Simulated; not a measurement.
# InH, Hartree-Fock: a self-consistent calculation at fixed positions

Program: an electronic-structure code (development build), plane waves with its own PAW datasets. The cell is a known structure type with other elements put in, at an estimated volume. It was generated, and needn't be a real material.

## Input

Lengths are in Å, energies in eV and positions fractional. Keys for the starting density, mixing and convergence are left out.

```yaml
crystal:
  lattice:
    - [0.0, 2.210579, 2.210579]
    - [2.210579, 0.0, 2.210579]
    - [2.210579, 2.210579, 0.0]
  atoms:
    - { symbol: In, position: [0.5, 0.5, 0.5] }
    - { symbol: H, position: [0.0, 0.0, 0.0] }
kpoints:
  mp_grid: { grid: [4, 4, 4], shift: [0, 0, 0] }
magnetization:
  spin_polarized: false
scf:
  occupations: { method: gaussian, width: 0.0808 }
hamiltonian:
  pseudopotentials: { kind: paw }
  xc: hf
basis:
  ecutwfc: 420
```

## Result

The hybrid ran on the mesh above. Its free energy and density were then corrected to a 7×7×7 mesh, by adding the change that a PBE run showed between the two meshes.

- Free energy: -5551.3795 eV per cell, -2775.6898 eV per atom (its zero depends on the PAW datasets)
- Valence electrons: 14
- k-points at the start of the run: 8
- Spin: not polarised

Electrons near each atom are the smooth valence density's integral over a sphere (radii in Å: In 1.40, H 0.66). The spheres may overlap, only waves up to 11 Å⁻¹ are summed, and the values aren't ionic charges.

| Atom | Electrons |
|---|---|
| In 1 | 11.63 |
| H 2 | 0.66 |

Long-wave Fourier components of the smooth valence density, as its integral over the cell times exp(-iG·r), in electrons:

| h k l | d, Å | Re | Im |
|---|---|---|---|
| 0 0 1 | 2.553 | -5.85 | 0.00 |
| 0 1 0 | 2.553 | -5.85 | 0.00 |
| 1 0 0 | 2.553 | -5.85 | 0.00 |
| 1 1 1 | 2.553 | -5.85 | 0.00 |
| 0 1 1 | 2.211 | 6.01 | 0.00 |
| 1 0 1 | 2.211 | 6.01 | 0.00 |
| 1 1 0 | 2.211 | 6.01 | 0.00 |
| 0 1 -1 | 1.563 | 3.39 | 0.00 |
| 1 0 -1 | 1.563 | 3.39 | 0.00 |
| 1 1 2 | 1.563 | 3.39 | 0.00 |
| 1 2 1 | 1.563 | 3.39 | 0.00 |
| 1 -1 0 | 1.563 | 3.39 | 0.00 |
| 2 1 1 | 1.563 | 3.39 | 0.00 |
| 0 1 2 | 1.333 | -1.98 | 0.00 |

A later search on this cell and these settings reached a state 52 meV per atom lower, so the state above isn't the ground state.
